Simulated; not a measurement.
# Te2Br2Se2, r2SCAN: a self-consistent calculation at fixed positions

Program: an electronic-structure code (development build), plane waves with its own PAW datasets. The cell is a known structure type with other elements put in, at an estimated volume. It was generated, and needn't be a real material.

## Input

Lengths are in Å, energies in eV and positions fractional. Keys for the starting density, mixing and convergence are left out.

```yaml
crystal:
  lattice:
    - [6.53517, 0.0, 0.0]
    - [0.0, 4.479161, 0.0]
    - [-0.212314, 0.0, 9.144674]
  atoms:
    - { symbol: Te, position: [0.049, 0.25, 0.202] }
    - { symbol: Te, position: [0.951, 0.75, 0.798] }
    - { symbol: Br, position: [0.737, 0.25, 0.027] }
    - { symbol: Br, position: [0.263, 0.75, 0.973] }
    - { symbol: Se, position: [0.351, 0.25, 0.364] }
    - { symbol: Se, position: [0.649, 0.75, 0.636] }
kpoints:
  mp_grid: { grid: [3, 4, 2], shift: [0.0, 0.0, 0.0] }
magnetization:
  spin_polarized: false
scf:
  occupations: { method: fermi_dirac }
  lower_state_search: "off"
hamiltonian:
  pseudopotentials: { kind: paw }
  xc: r2scan
basis:
  ecutwfc: 500
```

## Result

- Free energy: -30528.8874 eV per cell, -5088.1479 eV per atom (its zero depends on the PAW datasets)
- Energy extrapolated to zero smearing: -30528.7842 eV per cell
- Valence electrons: 78
- k-points at the start of the run: 12
- Spin: not polarised

Electrons near each atom are the smooth valence density's integral over a sphere (radii in Å: Te 1.40, Br 1.40, Se 1.40). The spheres may overlap, only waves up to 11 Å⁻¹ are summed, and the values aren't ionic charges.

| Atom | Electrons |
|---|---|
| Te 1 | 13.95 |
| Te 2 | 13.95 |
| Br 3 | 6.05 |
| Br 4 | 6.05 |
| Se 5 | 14.81 |
| Se 6 | 14.81 |

Long-wave Fourier components of the smooth valence density, as its integral over the cell times exp(-iG·r), in electrons:

| h k l | d, Å | Re | Im |
|---|---|---|---|
| 0 0 1 | 9.145 | 1.34 | 0.00 |
| 1 0 0 | 6.533 | 8.18 | 0.00 |
| 1 0 -1 | 5.375 | 40.1 | 0.00 |
| 1 0 1 | 5.259 | -5.42 | 0.00 |
| 0 0 2 | 4.572 | -14.8 | 0.00 |
| 0 1 1 | 4.022 | -42.3 | 0.00 |
| 0 1 -1 | 4.022 | 42.3 | 0.00 |
| 1 0 -2 | 3.788 | -34.4 | 0.00 |
| 1 0 2 | 3.706 | 2.76 | 0.00 |
| 1 1 0 | 3.694 | -18.4 | 0.00 |
| 1 -1 0 | 3.694 | 18.4 | 0.00 |
| 1 1 -1 | 3.441 | 25.8 | 0.00 |
| 1 -1 -1 | 3.441 | -25.8 | 0.00 |
| 1 1 1 | 3.410 | 9.19 | 0.00 |

This state isn't known to be the ground state.
